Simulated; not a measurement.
# N8Be4Si4, PBE: a self-consistent calculation at fixed positions

Program: an electronic-structure code (development build), plane waves with its own PAW datasets. The cell is strained, with displaced atoms. It was generated, and needn't be a real material.

## Input

Lengths are in Å, energies in eV and positions fractional. Keys for the starting density, mixing and convergence are left out.

```yaml
crystal:
  lattice:
    - [4.811946, -0.030126, 0.05617]
    - [-0.034787, 5.683496, 0.00763]
    - [0.052751, 0.006205, 4.61462]
  atoms:
    - { symbol: "N", position: [0.10067, 0.125767, 0.405486] }
    - { symbol: "N", position: [0.884472, 0.896646, 0.886062] }
    - { symbol: "N", position: [0.416089, 0.631761, 0.861119] }
    - { symbol: "N", position: [0.575253, 0.406486, 0.368706] }
    - { symbol: Be, position: [0.037823, 0.653526, 0.974372] }
    - { symbol: Be, position: [0.929767, 0.411389, 0.510774] }
    - { symbol: Be, position: [0.407382, 0.129336, 0.526728] }
    - { symbol: Be, position: [0.546598, 0.91175, 0.018938] }
    - { symbol: "N", position: [0.102394, 0.627947, 0.392578] }
    - { symbol: "N", position: [0.906466, 0.382948, 0.889424] }
    - { symbol: "N", position: [0.42039, 0.136662, 0.880183] }
    - { symbol: "N", position: [0.584568, 0.853378, 0.357274] }
    - { symbol: Si, position: [0.06117, 0.127531, 0.994629] }
    - { symbol: Si, position: [0.930788, 0.876097, 0.499161] }
    - { symbol: Si, position: [0.444633, 0.635513, 0.529414] }
    - { symbol: Si, position: [0.608781, 0.370382, 0.983025] }
kpoints:
  mp_grid: { grid: [4, 3, 4], shift: [0.5, 0.5, 0.5] }
magnetization:
  spin_polarized: false
scf:
  occupations: { method: fermi_dirac }
  lower_state_search: "off"
hamiltonian:
  pseudopotentials: { kind: paw }
  xc: pbe
basis:
  ecutwfc: 420
```

## Result

- Free energy: -5999.4918 eV per cell, -374.9682 eV per atom (its zero depends on the PAW datasets)
- Energy extrapolated to zero smearing: -5999.4918 eV per cell
- Valence electrons: 64
- k-points at the start of the run: 24
- Spin: not polarised

Electrons near each atom are the smooth valence density's integral over a sphere (radii in Å: N 1.02, Be 1.31, Si 1.40). The spheres may overlap, only waves up to 11 Å⁻¹ are summed, and the values aren't ionic charges.

| Atom | Electrons |
|---|---|
| N 1 | 5.29 |
| N 2 | 5.42 |
| N 3 | 5.37 |
| N 4 | 5.32 |
| Be 5 | 3.31 |
| Be 6 | 3.60 |
| Be 7 | 3.65 |
| Be 8 | 4.18 |
| N 9 | 5.34 |
| N 10 | 5.58 |
| N 11 | 5.45 |
| N 12 | 5.40 |
| Si 13 | 5.64 |
| Si 14 | 5.80 |
| Si 15 | 7.26 |
| Si 16 | 6.49 |

Long-wave Fourier components of the smooth valence density, as the integral over the cell of the density times exp(-iG·r), in electrons:

| h k l | d, Å | Re | Im |
|---|---|---|---|
| 0 1 0 | 5.683 | -0.61 | 0.98 |
| 1 0 0 | 4.811 | -1.18 | 0.70 |
| 0 0 1 | 4.614 | -0.22 | 1.12 |
| 1 -1 0 | 3.695 | 2.94 | 0.78 |
| 1 1 0 | 3.650 | 1.91 | -1.28 |
| 0 1 1 | 3.587 | 2.23 | -2.89 |
| 0 1 -1 | 3.577 | 0.11 | -3.41 |
| 1 0 1 | 3.369 | -0.45 | 2.96 |
| 1 0 -1 | 3.292 | -0.33 | 2.21 |
| 1 -1 1 | 2.906 | -1.88 | -0.96 |
| 1 1 1 | 2.890 | -1.25 | 0.84 |
| 1 -1 -1 | 2.862 | -1.20 | 0.21 |
| 0 2 0 | 2.842 | 0.82 | -0.51 |
| 1 1 -1 | 2.836 | 0.01 | 0.04 |

This state isn't known to be the ground state.
